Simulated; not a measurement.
# Cd2F2O2H2, PBE0: a self-consistent calculation at fixed positions

Program: an electronic-structure code (development build), plane waves with its own PAW datasets. The cell is a known structure type with other elements put in, at an estimated volume, with no exact symmetry. It was generated, and needn't be a real material.

## Input

Lengths are in Å, energies in eV and positions fractional. Keys for the starting density, mixing and convergence are left out.

```yaml
crystal:
  lattice:
    - [1.69196749, 2.94026806, 0.07070543]
    - [-1.66302938, 2.92356154, 0.06078091]
    - [0.02784962, 0.21301472, 9.59372714]
  atoms:
    - { symbol: Cd, position: [0.359811, 0.317227, 0.995771] }
    - { symbol: Cd, position: [0.629543, 0.683128, 0.500752] }
    - { symbol: F, position: [0.336944, 0.340151, 0.337504] }
    - { symbol: F, position: [0.635162, 0.696014, 0.838759] }
    - { symbol: O, position: [0.0273, 0.985093, 0.096134] }
    - { symbol: O, position: [0.0145, 0.033768, 0.603784] }
    - { symbol: H, position: [0.991025, 0.057419, 0.995524] }
    - { symbol: H, position: [0.012907, 0.984001, 0.506301] }
kpoints:
  mp_grid: { grid: [4, 4, 1], shift: [0, 0, 0] }
magnetization:
  spin_polarized: false
scf:
  occupations: { method: fermi_dirac, width: 0.1397 }
hamiltonian:
  pseudopotentials: { kind: paw }
  xc: pbe0
basis:
  ecutwfc: 420
```

## Result

The hybrid ran on the mesh above. Its free energy and density were then corrected to a 6×6×2 mesh, by adding the change that a PBE run showed between the two meshes.

- Free energy: -19294.0586 eV per cell, -2411.7573 eV per atom (its zero depends on the PAW datasets)
- Valence electrons: 68
- k-points at the start of the run: 10
- Spin: not polarised

Electrons near each atom are the smooth valence density's integral over a sphere (radii in Å: Cd 1.40, F 0.96, O 0.95, H 0.66). The spheres may overlap, only waves up to 11 Å⁻¹ are summed, and the values aren't ionic charges.

| Atom | Electrons |
|---|---|
| Cd 1 | 18.86 |
| Cd 2 | 18.88 |
| F 3 | 6.65 |
| F 4 | 6.67 |
| O 5 | 5.84 |
| O 6 | 5.88 |
| H 7 | 1.12 |
| H 8 | 1.19 |

Long-wave Fourier components of the smooth valence density, as its integral over the cell times exp(-iG·r), in electrons:

| h k l | d, Å | Re | Im |
|---|---|---|---|
| 0 0 1 | 9.586 | 0.22 | 0.85 |
| 0 0 2 | 4.793 | 32.2 | 1.90 |
| 0 0 3 | 3.196 | 0.64 | 1.36 |
| 1 1 0 | 2.930 | -6.36 | -2.05 |
| 1 0 0 | 2.924 | -14.1 | -2.32 |
| 0 1 0 | 2.899 | -5.77 | -0.10 |
| 1 1 1 | 2.837 | 7.71 | 18.9 |
| 1 0 1 | 2.818 | -6.92 | -15.7 |
| 0 1 1 | 2.788 | -6.37 | -16.6 |
| 1 0 -1 | 2.776 | 7.46 | -14.2 |
| 1 1 -1 | 2.768 | -8.89 | 19.1 |
| 0 1 -1 | 2.762 | 7.68 | -18.3 |
| 1 1 2 | 2.551 | -6.63 | -12.8 |
| 1 0 2 | 2.527 | -9.70 | -13.6 |

This state isn't known to be the ground state.
